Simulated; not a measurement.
# SmO6Ba2Re, PBE: a self-consistent calculation at fixed positions

Program: an electronic-structure code (development build), plane waves with its own PAW datasets. The cell is strained, with displaced atoms. It was generated, and needn't be a real material.

## Input

Lengths are in Å, energies in eV and positions fractional. Keys for the starting density, mixing and convergence are left out.

```yaml
crystal:
  lattice:
    - [-0.002827, 4.353126, 4.346539]
    - [4.341078, 0.001885, 4.341827]
    - [4.341435, 4.34877, 0.001529]
  atoms:
    - { symbol: Sm, position: [0.500227, 0.535085, 0.457413] }
    - { symbol: O, position: [0.786221, 0.199271, 0.283917] }
    - { symbol: O, position: [0.216728, 0.753724, 0.274541] }
    - { symbol: O, position: [0.204681, 0.731711, 0.794163] }
    - { symbol: O, position: [0.76176, 0.202358, 0.771431] }
    - { symbol: O, position: [0.268299, 0.181386, 0.730934] }
    - { symbol: O, position: [0.771712, 0.754514, 0.233957] }
    - { symbol: Ba, position: [0.24154, 0.259667, 0.22962] }
    - { symbol: Ba, position: [0.778132, 0.706815, 0.750574] }
    - { symbol: Re, position: [0.008805, 0.007816, 0.978735] }
kpoints:
  mp_grid: { grid: [4, 4, 4], shift: [0.0, 0.5, 0.0] }
magnetization:
  spin_polarized: false
scf:
  occupations: { method: fermi_dirac }
  lower_state_search: "off"
hamiltonian:
  pseudopotentials: { kind: paw }
  xc: pbe
basis:
  ecutwfc: 420
```

## Result

- Free energy: -34421.0250 eV per cell, -3442.1025 eV per atom (its zero depends on the PAW datasets)
- Energy extrapolated to zero smearing: -34420.6116 eV per cell
- Valence electrons: 87
- k-points at the start of the run: 32
- Spin: not polarised

Electrons near each atom are the smooth valence density's integral over a sphere (radii in Å: Sm 1.40, O 0.95, Ba 1.40, Re 1.40). The spheres may overlap, only waves up to 11 Å⁻¹ are summed, and the values aren't ionic charges.

| Atom | Electrons |
|---|---|
| Sm 1 | 14.03 |
| O 2 | 5.59 |
| O 3 | 5.67 |
| O 4 | 5.64 |
| O 5 | 5.61 |
| O 6 | 5.65 |
| O 7 | 5.65 |
| Ba 8 | 7.34 |
| Ba 9 | 7.34 |
| Re 10 | 13.80 |

Long-wave Fourier components of the smooth valence density, as its integral over the cell times exp(-iG·r), in electrons:

| h k l | d, Å | Re | Im |
|---|---|---|---|
| 1 0 0 | 5.022 | 5.22 | -0.48 |
| 1 1 1 | 5.018 | 0.05 | 0.27 |
| 0 0 1 | 5.016 | 0.53 | -1.82 |
| 0 1 0 | 5.015 | 2.73 | 2.92 |
| 1 0 1 | 4.350 | 20.9 | 2.26 |
| 1 1 0 | 4.343 | 21.0 | -0.16 |
| 0 1 1 | 4.343 | 20.8 | 2.95 |
| 2 1 1 | 3.076 | 14.8 | -0.98 |
| 1 -1 0 | 3.074 | 14.9 | 0.11 |
| 1 1 2 | 3.072 | 14.1 | 10.9 |
| 1 0 -1 | 3.072 | 15.2 | -3.14 |
| 0 1 -1 | 3.071 | 13.4 | -4.68 |
| 1 2 1 | 3.070 | 16.1 | -3.56 |
| 2 0 1 | 2.624 | -0.13 | -2.37 |

This state isn't known to be the ground state.
